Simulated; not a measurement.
# B4Ca2RbCl, a composed functional: a self-consistent calculation at fixed positions

Program: an electronic-structure code (development build), plane waves with its own PAW datasets. The cell is a stack of two films. It was generated, and needn't be a real material.

## Input

Lengths are in Å, energies in eV and positions fractional. Keys for the starting density, mixing and convergence are left out.

```yaml
crystal:
  lattice:
    - [3.694216, -0.013122, 0.050537]
    - [0.012198, -3.477502, 0.01433]
    - [0.130721, -0.039876, 9.527732]
  atoms:
    - { symbol: B, position: [0.242214, 0.900019, 0.1367] }
    - { symbol: B, position: [0.22722, 0.402343, 0.412493] }
    - { symbol: B, position: [0.228596, 0.400753, 0.228865] }
    - { symbol: B, position: [0.235395, 0.889327, 0.500079] }
    - { symbol: Ca, position: [0.743371, 0.405915, 0.045672] }
    - { symbol: Ca, position: [0.746316, 0.883062, 0.321211] }
    - { symbol: Rb, position: [0.591833, 0.368019, 0.67367] }
    - { symbol: Cl, position: [0.078136, 0.887123, 0.880361] }
kpoints:
  mp_grid: { grid: [5, 5, 2], shift: [0.0, 0.0, 0.0] }
magnetization:
  spin_polarized: false
scf:
  occupations: { method: fermi_dirac }
  lower_state_search: "off"
hamiltonian:
  pseudopotentials: { kind: paw }
  xc: { exchange: rpw86, correlation: lyp }
basis:
  ecutwfc: 420
```

## Result

- Free energy: -8706.6061 eV per cell, -1088.3258 eV per atom (its zero depends on the PAW datasets)
- Energy extrapolated to zero smearing: -8706.5532 eV per cell
- Valence electrons: 48
- k-points at the start of the run: 26
- Spin: not polarised

Electrons near each atom are the smooth valence density's integral over a sphere (radii in Å: B 1.15, Ca 1.40, Rb 1.40, Cl 1.28). The spheres may overlap, only waves up to 11 Å⁻¹ are summed, and the values aren't ionic charges.

| Atom | Electrons |
|---|---|
| B 1 | 2.78 |
| B 2 | 2.94 |
| B 3 | 3.02 |
| B 4 | 2.69 |
| Ca 5 | 8.78 |
| Ca 6 | 8.88 |
| Rb 7 | 7.58 |
| Cl 8 | 6.32 |

Long-wave Fourier components of the smooth valence density, as its integral over the cell times exp(-iG·r), in electrons:

| h k l | d, Å | Re | Im |
|---|---|---|---|
| 0 0 1 | 9.525 | 2.83 | -5.71 |
| 0 0 2 | 4.762 | -0.95 | 1.00 |
| 1 0 0 | 3.693 | -0.05 | 6.69 |
| 0 1 0 | 3.477 | -0.74 | 0.00 |
| 1 0 1 | 3.475 | 6.78 | 1.24 |
| 1 0 -1 | 3.412 | 1.44 | 3.79 |
| 0 1 1 | 3.275 | 0.72 | -3.60 |
| 0 1 -1 | 3.258 | -5.80 | 1.04 |
| 0 0 3 | 3.175 | 8.14 | -1.82 |
| 1 0 2 | 2.958 | 3.70 | 5.36 |
| 1 0 -2 | 2.881 | 0.41 | -6.38 |
| 0 1 2 | 2.819 | -10.8 | 6.49 |
| 0 1 -2 | 2.797 | 4.37 | -10.2 |
| 1 1 0 | 2.540 | 5.08 | 1.07 |

This state isn't known to be the ground state.
